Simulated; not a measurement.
# Ir6Sn5B2, PBE: a self-consistent calculation at fixed positions

Program: an electronic-structure code (development build), plane waves with its own PAW datasets. The cell is disordered. It was generated, and needn't be a real material.

## Input

Lengths are in Å, energies in eV and positions fractional. Keys for the starting density, mixing and convergence are left out.

```yaml
crystal:
  lattice:
    - [6.012111, -1.141164, -0.605036]
    - [-1.576407, 6.220759, -0.556206]
    - [0.445429, 0.704382, 5.93219]
  atoms:
    - { symbol: Ir, position: [0.441925, 0.546021, 0.643455] }
    - { symbol: Ir, position: [0.47721, 0.022543, 0.550424] }
    - { symbol: Ir, position: [0.314885, 0.595482, 0.056122] }
    - { symbol: Ir, position: [0.101212, 0.128216, 0.436311] }
    - { symbol: Ir, position: [0.845862, 0.703821, 0.424377] }
    - { symbol: Ir, position: [0.13159, 0.847561, 0.82517] }
    - { symbol: Sn, position: [0.596574, 0.005448, 0.977901] }
    - { symbol: Sn, position: [0.806562, 0.480885, 0.979707] }
    - { symbol: Sn, position: [0.902201, 0.361025, 0.604308] }
    - { symbol: Sn, position: [0.047698, 0.174786, 0.997421] }
    - { symbol: Sn, position: [0.497714, 0.340542, 0.267966] }
    - { symbol: B, position: [0.211921, 0.840432, 0.2583] }
    - { symbol: B, position: [0.415506, 0.236809, 0.878609] }
kpoints:
  mp_grid: { grid: [3, 3, 3], shift: [0.0, 0.0, 0.0] }
magnetization:
  spin_polarized: false
scf:
  occupations: { method: fermi_dirac }
  lower_state_search: "off"
hamiltonian:
  pseudopotentials: { kind: paw }
  xc: pbe
basis:
  ecutwfc: 420
```

## Result

- Free energy: -102032.9344 eV per cell, -7848.6873 eV per atom (its zero depends on the PAW datasets)
- Energy extrapolated to zero smearing: -102032.7804 eV per cell
- Valence electrons: 178
- k-points at the start of the run: 14
- Spin: not polarised

Electrons near each atom are the smooth valence density's integral over a sphere (radii in Å: Ir 1.40, Sn 1.40, B 1.15). The spheres may overlap, only waves up to 11 Å⁻¹ are summed, and the values aren't ionic charges.

| Atom | Electrons |
|---|---|
| Ir 1 | 15.83 |
| Ir 2 | 16.10 |
| Ir 3 | 16.19 |
| Ir 4 | 16.18 |
| Ir 5 | 16.08 |
| Ir 6 | 16.13 |
| Sn 7 | 12.71 |
| Sn 8 | 12.71 |
| Sn 9 | 12.64 |
| Sn 10 | 12.76 |
| Sn 11 | 12.91 |
| B 12 | 2.56 |
| B 13 | 2.88 |

Long-wave Fourier components of the smooth valence density, as its integral over the cell times exp(-iG·r), in electrons:

| h k l | d, Å | Re | Im |
|---|---|---|---|
| 0 0 1 | 5.984 | -3.01 | 9.71 |
| 0 1 0 | 5.875 | -4.26 | -5.85 |
| 1 0 0 | 5.603 | -1.91 | -10.6 |
| 1 -1 0 | 5.276 | 2.62 | -9.99 |
| 0 1 -1 | 4.213 | 2.30 | 0.14 |
| 1 0 -1 | 4.188 | -2.37 | -8.00 |
| 0 1 1 | 4.171 | -12.7 | 7.14 |
| 1 -1 -1 | 4.028 | -11.5 | 29.8 |
| 1 0 1 | 3.998 | 4.21 | -4.11 |
| 1 -1 1 | 3.891 | -17.3 | -4.20 |
| 1 1 0 | 3.415 | 8.04 | -12.0 |
| 1 -2 0 | 3.196 | -20.0 | 0.92 |
| 2 -1 0 | 3.063 | 25.6 | -19.9 |
| 1 1 -1 | 3.011 | 6.90 | 0.07 |

This state isn't known to be the ground state.
